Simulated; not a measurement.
# Cu2As4Tb2, r2SCAN +U: a self-consistent calculation at fixed positions

Program: an electronic-structure code (development build), plane waves with its own PAW datasets. The cell is a known structure type with other elements put in, at an estimated volume. It was generated, and needn't be a real material.

## Input

Lengths are in Å, energies in eV and positions fractional. Keys for the starting density, mixing and convergence are left out.

```yaml
crystal:
  lattice:
    - [2.71331641, 2.72978299, 0.0]
    - [2.71331641, -2.72978299, 0.0]
    - [0.0, 0.0, -9.92601532]
  atoms:
    - { symbol: Cu, position: [0.25, 0.25, 0.5], spin: 1.0 }
    - { symbol: Cu, position: [0.75, 0.75, 0.5], spin: -1.0 }
    - { symbol: As, position: [0.25, 0.25, 0.0], spin: 0.0 }
    - { symbol: As, position: [0.75, 0.75, 0.0], spin: 0.0 }
    - { symbol: Tb, position: [0.25, 0.75, 0.765], spin: 6.0 }
    - { symbol: Tb, position: [0.75, 0.25, 0.235], spin: -6.0 }
    - { symbol: As, position: [0.25, 0.75, 0.3403], spin: 0.0 }
    - { symbol: As, position: [0.75, 0.25, 0.6597], spin: 0.0 }
kpoints:
  mp_grid: { grid: [5, 5, 2], shift: [0.5, 0.5, 0.5] }
magnetization:
  spin_polarized: true
scf:
  occupations: { method: fermi_dirac }
hamiltonian:
  pseudopotentials: { kind: paw }
  xc: r2scan
  hubbard:
    projectors: all-electron-ortho-atomic
    sites:
      - { species: Cu, l: d, u_eff: 3.73 }
      - { species: Tb, l: f, u_eff: 4.24 }
basis:
  ecutwfc: 500
```

## Result

- Free energy: -52640.8149 eV per cell, -6580.1019 eV per atom (its zero depends on the PAW datasets)
- Energy extrapolated to zero smearing: -52640.7649 eV per cell
- Valence electrons: 136
- k-points at the start of the run: 13
- Spin: collinear
- Total spin moment of the cell: about 0.0 μB

Electrons near each atom are the smooth valence density's integral over a sphere (radii in Å: Cu 1.40, As 1.40, Tb 1.40). The spheres may overlap, only waves up to 11 Å⁻¹ are summed, and the values aren't ionic charges. The spin moments are the program's own, from other spheres that don't overlap.

| Atom | Electrons | Spin moment, μB |
|---|---|---|
| Cu 1 | 18.76 | 0.00 |
| Cu 2 | 18.76 | 0.00 |
| As 3 | 14.12 | 0.00 |
| As 4 | 14.12 | 0.00 |
| Tb 5 | 16.72 | 6.07 |
| Tb 6 | 16.72 | -6.07 |
| As 7 | 14.40 | 0.03 |
| As 8 | 14.40 | -0.03 |

Long-wave Fourier components of the smooth valence density, as the integral over the cell of the density times exp(-iG·r), in electrons:

| h k l | d, Å | Re | Im |
|---|---|---|---|
| 0 0 1 | 9.926 | -20.3 | 0.00 |
| 0 0 2 | 4.963 | 18.8 | 0.00 |
| 0 1 1 | 3.588 | -6.85 | 0.00 |
| 0 1 -1 | 3.588 | 6.85 | 0.00 |
| 1 0 1 | 3.588 | 6.85 | 0.00 |
| 1 0 -1 | 3.588 | -6.85 | 0.00 |
| 0 0 3 | 3.309 | 5.20 | 0.00 |
| 0 1 2 | 3.041 | -22.8 | 0.00 |
| 0 1 -2 | 3.041 | 22.8 | 0.00 |
| 1 0 2 | 3.041 | 22.8 | 0.00 |
| 1 0 -2 | 3.041 | -22.8 | 0.00 |
| 1 -1 0 | 2.730 | 6.83 | 0.00 |
| 1 1 0 | 2.713 | -6.86 | 0.00 |
| 1 -1 1 | 2.632 | -1.12 | 0.00 |

This state isn't known to be the ground state. An open f shell has many self-consistent states, and a run often ends in a higher one.
